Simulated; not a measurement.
# Sr3P2, r2SCAN: a self-consistent calculation at fixed positions

Program: an electronic-structure code (development build), plane waves with its own PAW datasets. The cell is a known structure type with other elements put in, then strained and with its atoms displaced. It was generated, and needn't be a real material.

## Input

Lengths are in Å, energies in eV and positions fractional. Keys for the starting density, mixing and convergence are left out.

```yaml
crystal:
  lattice:
    - [5.067844, 0.019286, 0.100973]
    - [0.019286, 5.066573, -0.041443]
    - [0.100973, -0.041443, 5.122104]
  atoms:
    - { symbol: Sr, position: [0.010349, 0.493558, 0.500596] }
    - { symbol: Sr, position: [0.504537, 0.003977, 0.504031] }
    - { symbol: Sr, position: [0.504313, 0.497749, 0.007066] }
    - { symbol: P, position: [0.495813, 0.495939, 0.492472] }
    - { symbol: P, position: [0.003911, 0.999562, 0.996136] }
kpoints:
  mp_grid: { grid: [4, 4, 4], shift: [0.5, 0.5, 0.0] }
magnetization:
  spin_polarized: false
scf:
  occupations: { method: fermi_dirac }
  lower_state_search: "off"
hamiltonian:
  pseudopotentials: { kind: paw }
  xc: r2scan
basis:
  ecutwfc: 500
```

## Result

- Free energy: -12185.2883 eV per cell, -2437.0577 eV per atom (its zero depends on the PAW datasets)
- Energy extrapolated to zero smearing: -12185.2880 eV per cell
- Valence electrons: 40
- k-points at the start of the run: 32
- Spin: not polarised

Electrons near each atom are the smooth valence density's integral over a sphere (radii in Å: Sr 1.40, P 1.39). The spheres may overlap, only waves up to 11 Å⁻¹ are summed, and the values aren't ionic charges.

| Atom | Electrons |
|---|---|
| Sr 1 | 8.29 |
| Sr 2 | 8.29 |
| Sr 3 | 8.27 |
| P 4 | 5.31 |
| P 5 | 4.21 |

Long-wave Fourier components of the smooth valence density, as its integral over the cell times exp(-iG·r), in electrons:

| h k l | d, Å | Re | Im |
|---|---|---|---|
| 0 0 1 | 5.119 | -7.40 | -0.21 |
| 0 1 0 | 5.066 | -7.36 | -0.67 |
| 1 0 0 | 5.065 | -7.37 | -0.27 |
| 1 0 1 | 3.674 | -0.08 | 0.72 |
| 0 1 -1 | 3.631 | -0.14 | -0.21 |
| 1 1 0 | 3.596 | -0.18 | 0.46 |
| 0 1 1 | 3.571 | -0.21 | 0.93 |
| 1 -1 0 | 3.567 | -0.20 | 0.31 |
| 1 0 -1 | 3.531 | -0.26 | 0.04 |
| 1 -1 1 | 2.983 | 13.6 | -1.13 |
| 1 1 1 | 2.966 | 13.6 | -0.95 |
| 1 1 -1 | 2.920 | 13.3 | -0.17 |
| 1 -1 -1 | 2.874 | 13.0 | -0.33 |
| 0 0 2 | 2.559 | 13.6 | -0.32 |

This state isn't known to be the ground state.
